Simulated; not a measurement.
# Ge2O2Bi2, PBE: a self-consistent calculation at fixed positions

Program: an electronic-structure code (development build), plane waves with its own PAW datasets. The cell is a known structure type with other elements put in, then strained and with its atoms displaced. It was generated, and needn't be a real material.

## Input

Lengths are in Å, energies in eV and positions fractional. Keys for the starting density, mixing and convergence are left out.

```yaml
crystal:
  lattice:
    - [4.572056, -0.016896, 0.011236]
    - [-2.300661, 3.965552, -0.014654]
    - [0.014128, -0.013119, 5.67146]
  atoms:
    - { symbol: Ge, position: [0.318613, 0.644686, 0.770864] }
    - { symbol: Ge, position: [0.666989, 0.339719, 0.29004] }
    - { symbol: O, position: [0.330146, 0.644974, 0.252307] }
    - { symbol: O, position: [0.724413, 0.361738, 0.764049] }
    - { symbol: Bi, position: [0.980884, 0.991168, 0.993085] }
    - { symbol: Bi, position: [0.068683, 0.997393, 0.530114] }
kpoints:
  mp_grid: { grid: [5, 5, 3], shift: [0.0, 0.0, 0.5] }
magnetization:
  spin_polarized: false
scf:
  occupations: { method: fermi_dirac, width: 0.0164 }
  lower_state_search: "off"
hamiltonian:
  pseudopotentials: { kind: paw }
  xc: pbe
basis:
  ecutwfc: 420
```

## Result

- Free energy: -34510.4003 eV per cell, -5751.7334 eV per atom (its zero depends on the PAW datasets)
- Energy extrapolated to zero smearing: -34510.3984 eV per cell
- Valence electrons: 70
- k-points at the start of the run: 38
- Spin: not polarised

Electrons near each atom are the smooth valence density's integral over a sphere (radii in Å: Ge 1.40, O 0.95, Bi 1.40). The spheres may overlap, only waves up to 11 Å⁻¹ are summed, and the values aren't ionic charges.

| Atom | Electrons |
|---|---|
| Ge 1 | 12.73 |
| Ge 2 | 12.58 |
| O 3 | 5.41 |
| O 4 | 5.44 |
| Bi 5 | 12.90 |
| Bi 6 | 12.96 |

Long-wave Fourier components of the smooth valence density, as its integral over the cell times exp(-iG·r), in electrons:

| h k l | d, Å | Re | Im |
|---|---|---|---|
| 0 0 1 | 5.671 | -0.86 | 3.09 |
| 1 -1 0 | 3.971 | 3.56 | -2.84 |
| 0 1 0 | 3.957 | 1.02 | 0.27 |
| 1 0 0 | 3.946 | 5.64 | -2.91 |
| 1 -1 1 | 3.263 | -7.65 | 7.82 |
| 0 1 -1 | 3.252 | 9.21 | 2.17 |
| 1 -1 -1 | 3.243 | 10.1 | 6.57 |
| 1 0 1 | 3.242 | 10.8 | 5.64 |
| 0 1 1 | 3.238 | -8.38 | 4.01 |
| 1 0 -1 | 3.236 | -7.86 | -2.33 |
| 0 0 2 | 2.836 | -11.6 | 5.71 |
| 1 -1 2 | 2.315 | 22.0 | -7.76 |
| 0 1 -2 | 2.310 | 21.7 | 5.51 |
| 1 0 2 | 2.305 | 16.3 | -5.31 |

This state isn't known to be the ground state.
